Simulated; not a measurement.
# Gd2Ga4, PBE +U: a self-consistent calculation at fixed positions

Program: an electronic-structure code (development build), plane waves with its own PAW datasets. The cell matches entry 1522685 of the Crystallography Open Database, at 1.010 times its volume per atom.

## Input

Lengths are in Å, energies in eV and positions fractional. Keys for the starting density, mixing and convergence are left out.

```yaml
crystal:
  lattice:
    - [4.23656588, 0.0, 0.0]
    - [-2.11828294, 3.66897841, 0.0]
    - [0.0, 0.0, 8.30057923]
  atoms:
    - { symbol: Gd, position: [0.0, 0.0, 0.0] }
    - { symbol: Gd, position: [0.0, 0.0, 0.5] }
    - { symbol: Ga, position: [0.3333, 0.6667, 0.25] }
    - { symbol: Ga, position: [0.3333, 0.6667, 0.75] }
    - { symbol: Ga, position: [0.6666, 0.3333, 0.25] }
    - { symbol: Ga, position: [0.6666, 0.3333, 0.75] }
kpoints:
  mp_grid: { grid: [5, 5, 2], shift: [0.0, 0.0, 0.5] }
magnetization:
  spin_polarized: true
scf:
  occupations: { method: fermi_dirac }
hamiltonian:
  pseudopotentials: { kind: paw }
  xc: pbe
  hubbard:
    projectors: all-electron-ortho-atomic
    sites: [{ species: Gd, l: f, u_eff: 7.12 }]
basis:
  ecutwfc: 420
```

## Result

- Free energy: -33800.1993 eV per cell, -5633.3666 eV per atom (its zero depends on the PAW datasets)
- Energy extrapolated to zero smearing: -33800.1649 eV per cell
- Valence electrons: 88
- k-points at the start of the run: 25 (the crystal's symmetry wasn't imposed)
- Spin: collinear
- Total spin moment of the cell: about 0.0 μB

Electrons near each atom are the smooth valence density's integral over a sphere (radii in Å: Gd 1.40, Ga 1.40). The spheres may overlap, only waves up to 11 Å⁻¹ are summed, and the values aren't ionic charges. The spin moments are the program's own, from other spheres that don't overlap.

| Atom | Electrons | Spin moment, μB |
|---|---|---|
| Gd 1 | 15.63 | -7.13 |
| Gd 2 | 15.63 | 7.13 |
| Ga 3 | 12.30 | 0.00 |
| Ga 4 | 12.30 | 0.00 |
| Ga 5 | 12.30 | 0.00 |
| Ga 6 | 12.30 | 0.00 |

Long-wave Fourier components of the smooth valence density, as its integral over the cell times exp(-iG·r), in electrons:

| h k l | d, Å | Re | Im |
|---|---|---|---|
| 0 0 2 | 4.150 | -16.1 | 0.00 |
| 0 1 0 | 3.669 | 3.92 | 0.00 |
| 1 0 0 | 3.669 | 3.91 | -0.01 |
| 1 -1 0 | 3.669 | 3.91 | -0.01 |
| 0 1 2 | 2.749 | 36.3 | 0.00 |
| 0 1 -2 | 2.749 | 36.3 | 0.00 |
| 1 0 2 | 2.749 | 36.3 | 0.01 |
| 1 0 -2 | 2.749 | 36.3 | 0.01 |
| 1 -1 2 | 2.749 | 36.3 | 0.01 |
| 1 -1 -2 | 2.749 | 36.3 | 0.01 |
| 1 1 0 | 2.118 | 42.9 | 0.01 |
| 1 -2 0 | 2.118 | 42.9 | 0.01 |
| 2 -1 0 | 2.118 | 42.9 | 0.02 |
| 0 0 4 | 2.075 | 42.1 | 0.00 |

This state isn't known to be the ground state.
